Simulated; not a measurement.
# CdIn2Te4, PBE: a self-consistent calculation at fixed positions

Program: an electronic-structure code (development build), plane waves with its own PAW datasets. The cell is strained, with displaced atoms. It was generated, and needn't be a real material.

## Input

Lengths are in Å, energies in eV and positions fractional. Keys for the starting density, mixing and convergence are left out.

```yaml
crystal:
  lattice:
    - [0.003818, 6.311182, -0.001196]
    - [6.285835, 0.003818, 0.002107]
    - [3.142721, 3.158695, -6.289886]
  atoms:
    - { symbol: Cd, position: [0.96127, 0.944549, 0.021851] }
    - { symbol: In, position: [0.508653, 0.524382, 0.000797] }
    - { symbol: In, position: [0.754931, 0.279055, 0.463408] }
    - { symbol: Te, position: [0.341305, 0.381909, 0.726282] }
    - { symbol: Te, position: [0.644635, 0.06614, 0.278494] }
    - { symbol: Te, position: [0.923157, 0.857199, 0.716127] }
    - { symbol: Te, position: [0.074973, 0.601344, 0.253434] }
kpoints:
  mp_grid: { grid: [3, 3, 3], shift: [0.0, 0.0, 0.5] }
magnetization:
  spin_polarized: false
scf:
  occupations: { method: fermi_dirac }
  lower_state_search: "off"
hamiltonian:
  pseudopotentials: { kind: paw }
  xc: pbe
basis:
  ecutwfc: 420
```

## Result

- Free energy: -47369.7235 eV per cell, -6767.1034 eV per atom (its zero depends on the PAW datasets)
- Energy extrapolated to zero smearing: -47369.7206 eV per cell
- Valence electrons: 110
- k-points at the start of the run: 14
- Spin: not polarised

Electrons near each atom are the smooth valence density's integral over a sphere (radii in Å: Cd 1.40, In 1.40, Te 1.40). The spheres may overlap, only waves up to 11 Å⁻¹ are summed, and the values aren't ionic charges.

| Atom | Electrons |
|---|---|
| Cd 1 | 18.98 |
| In 2 | 11.33 |
| In 3 | 11.75 |
| Te 4 | 14.05 |
| Te 5 | 14.24 |
| Te 6 | 14.11 |
| Te 7 | 14.44 |

Long-wave Fourier components of the smooth valence density, as its integral over the cell times exp(-iG·r), in electrons:

| h k l | d, Å | Re | Im |
|---|---|---|---|
| 0 0 1 | 6.290 | 10.3 | -5.22 |
| 1 0 1 | 5.642 | 18.1 | -8.87 |
| 1 0 0 | 5.640 | 15.0 | 15.0 |
| 0 1 0 | 5.625 | 3.90 | 1.02 |
| 0 1 1 | 5.622 | 5.15 | 13.0 |
| 1 1 1 | 4.456 | 13.8 | 6.91 |
| 1 -1 0 | 4.451 | 16.4 | -0.30 |
| 1 1 0 | 3.637 | 22.2 | 46.6 |
| 1 1 2 | 3.636 | 41.8 | -36.2 |
| 1 -1 1 | 3.635 | 34.5 | 40.5 |
| 1 -1 -1 | 3.632 | 25.8 | -40.2 |
| 1 0 2 | 3.493 | -6.94 | 4.64 |
| 1 0 -1 | 3.492 | -4.42 | -3.68 |
| 0 1 -1 | 3.490 | 5.26 | 18.0 |

This state isn't known to be the ground state.
